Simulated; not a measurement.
# Sn2Cd2S8Li4, r2SCAN: a self-consistent calculation at fixed positions

Program: an electronic-structure code (development build), plane waves with its own PAW datasets. The cell is a known structure type with other elements put in, at an estimated volume, with no exact symmetry. It was generated, and needn't be a real material.

## Input

Lengths are in Å, energies in eV and positions fractional. Keys for the starting density, mixing and convergence are left out.

```yaml
crystal:
  lattice:
    - [7.86797875, -0.09464918, -0.1305508]
    - [-0.08290544, 6.67157309, 0.19478779]
    - [-0.10647946, 0.18137603, 6.27184519]
  atoms:
    - { symbol: Sn, position: [0.491882, 0.162484, 0.808349] }
    - { symbol: Sn, position: [0.029238, 0.848961, 0.307924] }
    - { symbol: Cd, position: [0.504905, 0.845807, 0.319976] }
    - { symbol: Cd, position: [0.003326, 0.128032, 0.799546] }
    - { symbol: S, position: [0.49083, 0.183344, 0.187728] }
    - { symbol: S, position: [0.010135, 0.818158, 0.687843] }
    - { symbol: S, position: [0.514661, 0.834699, 0.704518] }
    - { symbol: S, position: [0.985118, 0.157148, 0.202106] }
    - { symbol: S, position: [0.24104, 0.310433, 0.677635] }
    - { symbol: S, position: [0.243433, 0.66613, 0.205927] }
    - { symbol: S, position: [0.765216, 0.336875, 0.687096] }
    - { symbol: S, position: [0.75938, 0.684552, 0.21213] }
    - { symbol: Li, position: [0.250511, 0.34178, 0.285919] }
    - { symbol: Li, position: [0.264423, 0.651064, 0.799192] }
    - { symbol: Li, position: [0.789117, 0.340052, 0.295351] }
    - { symbol: Li, position: [0.746325, 0.658524, 0.813424] }
kpoints:
  mp_grid: { grid: [3, 3, 3], shift: [0.0, 0.5, 0.0] }
magnetization:
  spin_polarized: false
scf:
  occupations: { method: fermi_dirac, width: 0.013 }
  lower_state_search: "off"
hamiltonian:
  pseudopotentials: { kind: paw }
  xc: r2scan
basis:
  ecutwfc: 500
```

## Result

- Free energy: -36694.2915 eV per cell, -2293.3932 eV per atom (its zero depends on the PAW datasets)
- Energy extrapolated to zero smearing: -36694.2915 eV per cell
- Valence electrons: 128
- k-points at the start of the run: 14
- Spin: not polarised

Electrons near each atom are the smooth valence density's integral over a sphere (radii in Å: Sn 1.40, Cd 1.40, S 1.32, Li 1.40). The spheres may overlap, only waves up to 11 Å⁻¹ are summed, and the values aren't ionic charges.

| Atom | Electrons |
|---|---|
| Sn 1 | 12.39 |
| Sn 2 | 12.68 |
| Cd 3 | 18.97 |
| Cd 4 | 19.11 |
| S 5 | 5.48 |
| S 6 | 5.59 |
| S 7 | 5.53 |
| S 8 | 5.65 |
| S 9 | 5.53 |
| S 10 | 5.56 |
| S 11 | 5.39 |
| S 12 | 5.45 |
| Li 13 | 3.12 |
| Li 14 | 2.88 |
| Li 15 | 3.11 |
| Li 16 | 3.01 |

Long-wave Fourier components of the smooth valence density, as the integral over the cell of the density times exp(-iG·r), in electrons:

| h k l | d, Å | Re | Im |
|---|---|---|---|
| 1 0 0 | 7.863 | 1.53 | -2.39 |
| 0 1 0 | 6.662 | 31.0 | 1.46 |
| 0 0 1 | 6.261 | -3.17 | 0.14 |
| 1 -1 0 | 5.141 | 2.54 | 7.04 |
| 1 1 0 | 5.026 | 2.02 | -9.59 |
| 1 0 -1 | 4.978 | 3.95 | -9.92 |
| 1 0 1 | 4.822 | 2.81 | 10.6 |
| 0 1 1 | 4.699 | 32.9 | -11.6 |
| 0 1 -1 | 4.437 | -32.8 | -15.2 |
| 1 -1 -1 | 4.108 | 2.45 | -11.6 |
| 1 1 1 | 3.963 | 2.80 | 8.91 |
| 2 0 0 | 3.932 | 41.2 | -2.41 |
| 1 1 -1 | 3.877 | 2.93 | -3.07 |
| 1 -1 1 | 3.852 | 5.12 | 7.05 |

This state isn't known to be the ground state.
